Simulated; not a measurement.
# Ba2Si2Zn2, PBE: a self-consistent calculation at fixed positions

Program: an electronic-structure code (development build), plane waves with its own PAW datasets. The cell is strained, with displaced atoms. It was generated, and needn't be a real material.

## Input

Lengths are in Å, energies in eV and positions fractional. Keys for the starting density, mixing and convergence are left out.

```yaml
crystal:
  lattice:
    - [2.190942, 3.805422, -0.016372]
    - [-2.092754, 3.748733, -0.056761]
    - [0.089147, -0.093196, 9.456448]
  atoms:
    - { symbol: Ba, position: [0.995192, 0.008177, 0.001414] }
    - { symbol: Ba, position: [0.008083, 0.991677, 0.495814] }
    - { symbol: Si, position: [0.33848, 0.330379, 0.251149] }
    - { symbol: Si, position: [0.680895, 0.671376, 0.754999] }
    - { symbol: Zn, position: [0.336423, 0.326192, 0.754206] }
    - { symbol: Zn, position: [0.63731, 0.690748, 0.250645] }
kpoints:
  mp_grid: { grid: [5, 5, 2], shift: [0.5, 0.5, 0.5] }
magnetization:
  spin_polarized: false
scf:
  occupations: { method: fermi_dirac }
  lower_state_search: "off"
hamiltonian:
  pseudopotentials: { kind: paw }
  xc: pbe
basis:
  ecutwfc: 420
```

## Result

- Free energy: -19810.9537 eV per cell, -3301.8256 eV per atom (its zero depends on the PAW datasets)
- Energy extrapolated to zero smearing: -19810.9214 eV per cell
- Valence electrons: 52
- k-points at the start of the run: 25
- Spin: not polarised

Electrons near each atom are the smooth valence density's integral over a sphere (radii in Å: Ba 1.40, Si 1.40, Zn 1.40). The spheres may overlap, only waves up to 11 Å⁻¹ are summed, and the values aren't ionic charges.

| Atom | Electrons |
|---|---|
| Ba 1 | 7.39 |
| Ba 2 | 7.38 |
| Si 3 | 3.31 |
| Si 4 | 3.28 |
| Zn 5 | 11.37 |
| Zn 6 | 11.39 |

Long-wave Fourier components of the smooth valence density, as the integral over the cell of the density times exp(-iG·r), in electrons:

| h k l | d, Å | Re | Im |
|---|---|---|---|
| 0 0 1 | 9.454 | 0.35 | -0.31 |
| 0 0 2 | 4.727 | -13.2 | 1.04 |
| 1 1 0 | 3.776 | -1.67 | -0.22 |
| 1 0 0 | 3.768 | -3.08 | -0.90 |
| 0 1 0 | 3.683 | 0.05 | 0.42 |
| 1 1 -1 | 3.531 | 12.9 | 0.89 |
| 1 0 1 | 3.509 | 11.7 | 1.43 |
| 1 0 -1 | 3.492 | -11.9 | -1.07 |
| 1 1 1 | 3.482 | -13.2 | -0.71 |
| 0 1 -1 | 3.463 | -13.8 | 0.38 |
| 0 1 1 | 3.402 | 13.5 | -1.63 |
| 0 0 3 | 3.151 | -0.65 | -0.36 |
| 1 1 -2 | 2.979 | 16.5 | 0.30 |
| 1 0 2 | 2.957 | 17.7 | 0.47 |

This state isn't known to be the ground state.
